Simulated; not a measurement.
# I6Cs2Pt, r2SCAN: a self-consistent calculation at fixed positions

Program: an electronic-structure code (development build), plane waves with its own PAW datasets. The cell matches entry 1530777 of the Crystallography Open Database, at 0.971 times its volume per atom.

## Input

Lengths are in Å, energies in eV and positions fractional. Keys for the starting density, mixing and convergence are left out.

```yaml
crystal:
  lattice:
    - [0.0, 5.625101, 5.625101]
    - [5.625101, 0.0, 5.625101]
    - [5.625101, 5.625101, 0.0]
  atoms:
    - { symbol: I, position: [0.7647, 0.2353, 0.2353] }
    - { symbol: I, position: [0.2353, 0.7647, 0.2353] }
    - { symbol: I, position: [0.2353, 0.7647, 0.7647] }
    - { symbol: I, position: [0.7647, 0.2353, 0.7647] }
    - { symbol: I, position: [0.2353, 0.2353, 0.7647] }
    - { symbol: I, position: [0.7647, 0.7647, 0.2353] }
    - { symbol: Cs, position: [0.25, 0.25, 0.25] }
    - { symbol: Cs, position: [0.75, 0.75, 0.75] }
    - { symbol: Pt, position: [0.0, 0.0, 0.0] }
kpoints:
  mp_grid: { grid: [3, 3, 3], shift: [0.0, 0.0, 0.0] }
magnetization:
  spin_polarized: false
scf:
  occupations: { method: fermi_dirac }
  lower_state_search: "off"
hamiltonian:
  pseudopotentials: { kind: paw }
  xc: r2scan
basis:
  ecutwfc: 500
```

## Result

- Free energy: -69085.3728 eV per cell, -7676.1525 eV per atom (its zero depends on the PAW datasets)
- Energy extrapolated to zero smearing: -69085.3702 eV per cell
- Valence electrons: 138
- k-points at the start of the run: 4
- Spin: not polarised

Electrons near each atom are the smooth valence density's integral over a sphere (radii in Å: I 1.40, Cs 1.40, Pt 1.40). The spheres may overlap, only waves up to 11 Å⁻¹ are summed, and the values aren't ionic charges.

| Atom | Electrons |
|---|---|
| I 1 | 15.13 |
| I 2 | 15.13 |
| I 3 | 15.13 |
| I 4 | 15.13 |
| I 5 | 15.13 |
| I 6 | 15.13 |
| Cs 7 | 6.69 |
| Cs 8 | 6.69 |
| Pt 9 | 17.06 |

Long-wave Fourier components of the smooth valence density, as its integral over the cell times exp(-iG·r), in electrons:

| h k l | d, Å | Re | Im |
|---|---|---|---|
| 0 0 1 | 6.495 | 24.3 | 0.00 |
| 0 1 0 | 6.495 | 24.3 | 0.00 |
| 1 0 0 | 6.495 | 24.3 | 0.00 |
| 1 1 1 | 6.495 | 24.3 | 0.00 |
| 0 1 1 | 5.625 | 31.8 | 0.00 |
| 1 0 1 | 5.625 | 31.8 | 0.00 |
| 1 1 0 | 5.625 | 31.8 | 0.00 |
| 0 1 -1 | 3.978 | -1.68 | 0.00 |
| 1 0 -1 | 3.978 | -1.68 | 0.00 |
| 1 1 2 | 3.978 | -1.68 | 0.00 |
| 1 2 1 | 3.978 | -1.68 | 0.00 |
| 1 -1 0 | 3.978 | -1.68 | 0.00 |
| 2 1 1 | 3.978 | -1.68 | 0.00 |
| 0 1 2 | 3.392 | 9.98 | 0.00 |

This state isn't known to be the ground state.
